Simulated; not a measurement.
# Br5IIn2, r2SCAN: a self-consistent calculation at fixed positions

Program: an electronic-structure code (development build), plane waves with its own PAW datasets. The cell is a crystal's, with a point defect. It was generated, and needn't be a real material.

## Input

Lengths are in Å, energies in eV and positions fractional. Keys for the starting density, mixing and convergence are left out.

```yaml
crystal:
  lattice:
    - [3.491317, 6.024055, -0.005713]
    - [3.502429, -6.030485, -0.002019]
    - [2.340376, -0.000256, -6.186488]
  atoms:
    - { symbol: Br, position: [0.184001, 0.218176, 0.827855] }
    - { symbol: Br, position: [0.792661, 0.763267, 0.138267] }
    - { symbol: Br, position: [0.945537, 0.605171, 0.740847] }
    - { symbol: I, position: [0.41123, 0.048237, 0.275034] }
    - { symbol: Br, position: [0.02992, 0.407261, 0.253838] }
    - { symbol: Br, position: [0.671086, 0.001977, 0.692988] }
    - { symbol: In, position: [0.201491, 0.855233, 0.001795] }
    - { symbol: In, position: [0.811449, 0.14783, 0.003936] }
kpoints:
  mp_grid: { grid: [3, 3, 3], shift: [0.5, 0.5, 0.5] }
magnetization:
  spin_polarized: false
scf:
  occupations: { method: methfessel_paxton, width: 0.1193 }
  lower_state_search: "off"
hamiltonian:
  pseudopotentials: { kind: paw }
  xc: r2scan
basis:
  ecutwfc: 500
```

## Result

- Free energy: -32720.9932 eV per cell, -4090.1241 eV per atom (its zero depends on the PAW datasets)
- Energy extrapolated to zero smearing: -32720.9932 eV per cell
- Valence electrons: 78
- k-points at the start of the run: 14
- Spin: not polarised

Electrons near each atom are the smooth valence density's integral over a sphere (radii in Å: Br 1.40, I 1.40, In 1.40). The spheres may overlap, only waves up to 11 Å⁻¹ are summed, and the values aren't ionic charges.

| Atom | Electrons |
|---|---|
| Br 1 | 6.26 |
| Br 2 | 6.23 |
| Br 3 | 6.06 |
| I 4 | 15.15 |
| Br 5 | 6.09 |
| Br 6 | 6.08 |
| In 7 | 11.33 |
| In 8 | 11.49 |

Long-wave Fourier components of the smooth valence density, as its integral over the cell times exp(-iG·r), in electrons:

| h k l | d, Å | Re | Im |
|---|---|---|---|
| 0 0 1 | 6.184 | 23.5 | -8.86 |
| 1 -1 0 | 6.027 | -20.0 | -6.43 |
| 0 1 0 | 5.752 | 24.6 | -3.98 |
| 1 0 0 | 5.743 | 6.72 | -1.91 |
| 0 1 1 | 5.074 | 7.91 | -6.29 |
| 1 0 1 | 5.070 | 4.94 | 9.94 |
| 1 -1 1 | 4.318 | -10.7 | 8.20 |
| 1 -1 -1 | 4.315 | 4.81 | -7.22 |
| 0 1 -1 | 3.678 | 10.1 | 8.02 |
| 1 0 -1 | 3.675 | 14.5 | -8.21 |
| 1 1 1 | 3.438 | 9.29 | 7.22 |
| 1 -2 0 | 3.426 | -22.7 | -6.78 |
| 2 -1 0 | 3.421 | -15.3 | 8.96 |
| 1 1 0 | 3.269 | -8.81 | -1.51 |

This state isn't known to be the ground state.
